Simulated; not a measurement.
# ReBr2, a composed functional: a self-consistent calculation at fixed positions

Program: an electronic-structure code (development build), plane waves with its own PAW datasets. The cell is a known structure type with other elements put in, then strained and with its atoms displaced. It was generated, and needn't be a real material.

## Input

Lengths are in Å, energies in eV and positions fractional. Keys for the starting density, mixing and convergence are left out.

```yaml
crystal:
  lattice:
    - [3.860031, 0.220585, 0.045177]
    - [-1.738983, 3.201288, -0.016039]
    - [0.074497, 0.01247, 6.695905]
  atoms:
    - { symbol: Re, position: [0.056577, 0.950057, 0.006488] }
    - { symbol: Br, position: [0.600539, 0.31813, 0.227611] }
    - { symbol: Br, position: [0.328594, 0.639021, 0.745228] }
kpoints:
  mp_grid: { grid: [5, 6, 3], shift: [0.5, 0.0, 0.0] }
magnetization:
  spin_polarized: false
scf:
  occupations: { method: fermi_dirac }
  lower_state_search: "off"
hamiltonian:
  pseudopotentials: { kind: paw }
  xc: { exchange: slater, correlation: lda }
basis:
  ecutwfc: 420
```

## Result

- Free energy: -15992.4977 eV per cell, -5330.8326 eV per atom (its zero depends on the PAW datasets)
- Energy extrapolated to zero smearing: -15992.4368 eV per cell
- Valence electrons: 29
- k-points at the start of the run: 46
- Spin: not polarised

Electrons near each atom are the smooth valence density's integral over a sphere (radii in Å: Re 1.40, Br 1.40). The spheres may overlap, only waves up to 11 Å⁻¹ are summed, and the values aren't ionic charges.

| Atom | Electrons |
|---|---|
| Re 1 | 13.35 |
| Br 2 | 6.11 |
| Br 3 | 6.05 |

Long-wave Fourier components of the smooth valence density, as its integral over the cell times exp(-iG·r), in electrons:

| h k l | d, Å | Re | Im |
|---|---|---|---|
| 0 0 1 | 6.695 | 13.7 | -0.47 |
| 1 0 0 | 3.497 | 4.30 | -4.39 |
| 0 0 2 | 3.347 | 2.52 | -1.92 |
| 0 1 0 | 3.295 | 5.10 | 2.34 |
| 1 -1 0 | 3.164 | 4.95 | -5.52 |
| 1 0 1 | 3.127 | 11.9 | -2.05 |
| 1 0 -1 | 3.072 | 3.42 | -3.31 |
| 0 1 1 | 2.959 | 3.17 | 1.15 |
| 0 1 -1 | 2.954 | 11.9 | 3.03 |
| 1 -1 1 | 2.881 | 0.91 | -6.05 |
| 1 -1 -1 | 2.841 | 10.9 | -4.56 |
| 1 0 2 | 2.444 | 8.05 | -1.76 |
| 1 0 -2 | 2.392 | 7.82 | -1.59 |
| 0 1 2 | 2.350 | 7.21 | 1.78 |

This state isn't known to be the ground state.
